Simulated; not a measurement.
# Cs2La2Zn2Te6, r2SCAN: a self-consistent calculation at fixed positions

Program: an electronic-structure code (development build), plane waves with its own PAW datasets. The cell is a slab in vacuum. It was generated, and needn't be a real material.

## Input

Lengths are in Å, energies in eV and positions fractional. Keys for the starting density, mixing and convergence are left out.

```yaml
crystal:
  lattice:
    - [8.595685, 0.0, 0.0]
    - [0.407538, 12.182138, 0.0]
    - [0.0, 0.0, 20.99529138]
  atoms:
    - { symbol: Cs, position: [0.5215, 0.735826, 0.40485268] }
    - { symbol: Cs, position: [0.413419, 0.243919, 0.50870209] }
    - { symbol: La, position: [0.888554, 0.998011, 0.56037316] }
    - { symbol: La, position: [0.912305, 0.505314, 0.5785844] }
    - { symbol: Zn, position: [0.01657, 0.769894, 0.45382132] }
    - { symbol: Zn, position: [0.846333, 0.244567, 0.43457396] }
    - { symbol: Te, position: [0.228219, 0.924012, 0.50164592] }
    - { symbol: Te, position: [0.734166, 0.432531, 0.43362059] }
    - { symbol: Te, position: [0.665216, 0.037634, 0.42830808] }
    - { symbol: Te, position: [0.202749, 0.56654, 0.47170098] }
    - { symbol: Te, position: [0.791032, 0.753603, 0.55799572] }
    - { symbol: Te, position: [0.005264, 0.26144, 0.59514732] }
kpoints:
  mp_grid: { grid: [2, 2, 1], shift: [0.5, 0.5, 0.0] }
magnetization:
  spin_polarized: false
scf:
  occupations: { method: cold, width: 0.1027 }
  lower_state_search: "off"
hamiltonian:
  pseudopotentials: { kind: paw }
  xc: r2scan
efield:
  axis: 3
  dipole_correction: true
basis:
  ecutwfc: 500
```

## Result

- Free energy: -72529.4206 eV per cell, -6044.1184 eV per atom (its zero depends on the PAW datasets)
- Energy extrapolated to zero smearing: -72529.4206 eV per cell
- Valence electrons: 160
- k-points at the start of the run: 2
- Spin: not polarised

Electrons near each atom are the smooth valence density's integral over a sphere (radii in Å: Cs 1.40, La 1.40, Zn 1.40, Te 1.40). The spheres may overlap, only waves up to 11 Å⁻¹ are summed, and the values aren't ionic charges.

| Atom | Electrons |
|---|---|
| Cs 1 | 6.67 |
| Cs 2 | 6.67 |
| La 3 | 8.05 |
| La 4 | 8.07 |
| Zn 5 | 10.82 |
| Zn 6 | 10.94 |
| Te 7 | 14.04 |
| Te 8 | 14.12 |
| Te 9 | 14.03 |
| Te 10 | 14.02 |
| Te 11 | 14.16 |
| Te 12 | 14.13 |

Long-wave Fourier components of the smooth valence density, as the integral over the cell of the density times exp(-iG·r), in electrons:

| h k l | d, Å | Re | Im |
|---|---|---|---|
| 0 0 1 | 20.995 | -146 | -5.08 |
| 0 1 0 | 12.182 | 1.23 | 3.67 |
| 0 1 1 | 10.537 | 1.54 | -5.08 |
| 0 1 -1 | 10.537 | -5.12 | -5.48 |
| 0 0 2 | 10.498 | 108 | 10.5 |
| 1 0 0 | 8.591 | 34.9 | 28.4 |
| 0 1 2 | 7.952 | -0.52 | 8.07 |
| 0 1 -2 | 7.952 | 6.87 | 10.6 |
| 1 0 1 | 7.951 | -27.1 | -6.05 |
| 1 0 -1 | 7.951 | -35.6 | -40.0 |
| 1 1 0 | 7.134 | 4.39 | -1.62 |
| 0 0 3 | 6.998 | -59.0 | -15.8 |
| 1 -1 0 | 6.913 | -19.7 | 2.14 |
| 1 1 1 | 6.755 | 1.94 | -14.0 |

This state isn't known to be the ground state.
